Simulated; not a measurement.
# Zr2Re4, PBE: a self-consistent calculation at fixed positions

Program: an electronic-structure code (development build), plane waves with its own PAW datasets. The cell is a known structure type with other elements put in, at an estimated volume. It was generated, and needn't be a real material.

## Input

Lengths are in Å, energies in eV and positions fractional. Keys for the starting density, mixing and convergence are left out.

```yaml
crystal:
  lattice:
    - [0.0, 3.559165, 3.559165]
    - [3.559165, 0.0, 3.559165]
    - [3.559165, 3.559165, 0.0]
  atoms:
    - { symbol: Zr, position: [0.0, 0.0, 0.0] }
    - { symbol: Zr, position: [0.25, 0.25, 0.25] }
    - { symbol: Re, position: [0.625, 0.625, 0.625] }
    - { symbol: Re, position: [0.125, 0.625, 0.625] }
    - { symbol: Re, position: [0.625, 0.625, 0.125] }
    - { symbol: Re, position: [0.625, 0.125, 0.625] }
kpoints:
  mp_grid: { grid: [5, 5, 5], shift: [0.0, 0.0, 0.0] }
magnetization:
  spin_polarized: false
scf:
  occupations: { method: fermi_dirac }
  lower_state_search: "off"
hamiltonian:
  pseudopotentials: { kind: paw }
  xc: pbe
basis:
  ecutwfc: 420
```

## Result

- Free energy: -51839.8236 eV per cell, -8639.9706 eV per atom (its zero depends on the PAW datasets)
- Energy extrapolated to zero smearing: -51839.7244 eV per cell
- Valence electrons: 84
- k-points at the start of the run: 10
- Spin: not polarised

Electrons near each atom are the smooth valence density's integral over a sphere (radii in Å: Zr 1.40, Re 1.40). The spheres may overlap, only waves up to 11 Å⁻¹ are summed, and the values aren't ionic charges.

| Atom | Electrons |
|---|---|
| Zr 1 | 10.38 |
| Zr 2 | 10.38 |
| Re 3 | 14.45 |
| Re 4 | 14.45 |
| Re 5 | 14.45 |
| Re 6 | 14.45 |

Long-wave Fourier components of the smooth valence density, as its integral over the cell times exp(-iG·r), in electrons:

| h k l | d, Å | Re | Im |
|---|---|---|---|
| 0 0 1 | 4.110 | -7.15 | 7.15 |
| 0 1 0 | 4.110 | -7.15 | 7.15 |
| 1 0 0 | 4.110 | -7.15 | 7.15 |
| 1 1 1 | 4.110 | -7.15 | -7.15 |
| 0 1 -1 | 2.517 | 9.37 | 0.00 |
| 1 0 -1 | 2.517 | 9.37 | 0.00 |
| 1 1 2 | 2.517 | 9.37 | 0.00 |
| 1 2 1 | 2.517 | 9.37 | 0.00 |
| 1 -1 0 | 2.517 | 9.37 | 0.00 |
| 2 1 1 | 2.517 | 9.37 | 0.00 |
| 1 2 2 | 2.146 | 10.9 | -10.9 |
| 2 1 2 | 2.146 | 10.9 | -10.9 |
| 0 1 2 | 2.146 | 10.9 | 10.9 |
| 0 2 1 | 2.146 | 10.9 | 10.9 |

This state isn't known to be the ground state.
